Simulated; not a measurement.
# Cs4F8B2Te, PBE: a self-consistent calculation at fixed positions

Program: an electronic-structure code (development build), plane waves with its own PAW datasets. The cell is a crystal's, with a point defect. It was generated, and needn't be a real material.

## Input

Lengths are in Å, energies in eV and positions fractional. Keys for the starting density, mixing and convergence are left out.

```yaml
crystal:
  lattice:
    - [6.654313, -0.004502, -0.01761]
    - [3.332078, -7.21232, -0.023126]
    - [0.018861, -0.014029, -7.064344]
  atoms:
    - { symbol: Cs, position: [0.559498, 0.871152, 0.742564] }
    - { symbol: Cs, position: [0.429363, 0.129997, 0.245555] }
    - { symbol: F, position: [0.108783, 0.223251, 0.948956] }
    - { symbol: F, position: [0.887893, 0.780514, 0.444149] }
    - { symbol: F, position: [0.34076, 0.776198, 0.051716] }
    - { symbol: F, position: [0.671171, 0.215937, 0.549956] }
    - { symbol: F, position: [0.879363, 0.776652, 0.049245] }
    - { symbol: F, position: [0.117521, 0.219785, 0.554052] }
    - { symbol: F, position: [0.674384, 0.217828, 0.952698] }
    - { symbol: F, position: [0.327466, 0.783707, 0.451269] }
    - { symbol: Cs, position: [0.245124, 0.524316, 0.748459] }
    - { symbol: Cs, position: [0.749006, 0.48305, 0.250311] }
    - { symbol: B, position: [0.766796, 0.456401, 0.754299] }
    - { symbol: B, position: [0.228472, 0.553144, 0.244188] }
    - { symbol: Te, position: [0.89365, 0.208044, 0.752814] }
kpoints:
  mp_grid: { grid: [3, 3, 3], shift: [0.5, 0.5, 0.5] }
magnetization:
  spin_polarized: false
scf:
  occupations: { method: fermi_dirac }
  lower_state_search: "off"
hamiltonian:
  pseudopotentials: { kind: paw }
  xc: pbe
basis:
  ecutwfc: 420
```

## Result

- Free energy: -36435.8265 eV per cell, -2429.0551 eV per atom (its zero depends on the PAW datasets)
- Energy extrapolated to zero smearing: -36435.7120 eV per cell
- Valence electrons: 114
- k-points at the start of the run: 14
- Spin: not polarised

Electrons near each atom are the smooth valence density's integral over a sphere (radii in Å: Cs 1.40, F 0.96, B 1.15, Te 1.40). The spheres may overlap, only waves up to 11 Å⁻¹ are summed, and the values aren't ionic charges.

| Atom | Electrons |
|---|---|
| Cs 1 | 6.72 |
| Cs 2 | 6.70 |
| F 3 | 6.69 |
| F 4 | 6.57 |
| F 5 | 6.57 |
| F 6 | 6.69 |
| F 7 | 6.57 |
| F 8 | 6.68 |
| F 9 | 6.70 |
| F 10 | 6.58 |
| Cs 11 | 6.68 |
| Cs 12 | 6.69 |
| B 13 | 2.81 |
| B 14 | 1.77 |
| Te 15 | 14.72 |

Long-wave Fourier components of the smooth valence density, as its integral over the cell times exp(-iG·r), in electrons:

| h k l | d, Å | Re | Im |
|---|---|---|---|
| 0 1 0 | 7.210 | 4.94 | -12.4 |
| 0 0 1 | 7.064 | 0.29 | 13.9 |
| 1 1 0 | 6.045 | 7.66 | -8.92 |
| 1 0 0 | 6.039 | 6.32 | 8.51 |
| 0 1 1 | 5.056 | 18.8 | 2.65 |
| 0 1 -1 | 5.036 | -20.2 | -3.61 |
| 1 1 1 | 4.608 | 6.63 | 9.25 |
| 1 0 1 | 4.597 | -6.24 | 10.6 |
| 1 0 -1 | 4.583 | 6.31 | -8.75 |
| 1 1 -1 | 4.578 | -6.75 | -10.4 |
| 1 2 0 | 3.899 | -14.3 | -10.2 |
| 1 -1 0 | 3.894 | -13.9 | 10.5 |
| 0 2 0 | 3.605 | -43.5 | -5.84 |
| 0 0 2 | 3.532 | 8.63 | -0.43 |

This state isn't known to be the ground state.
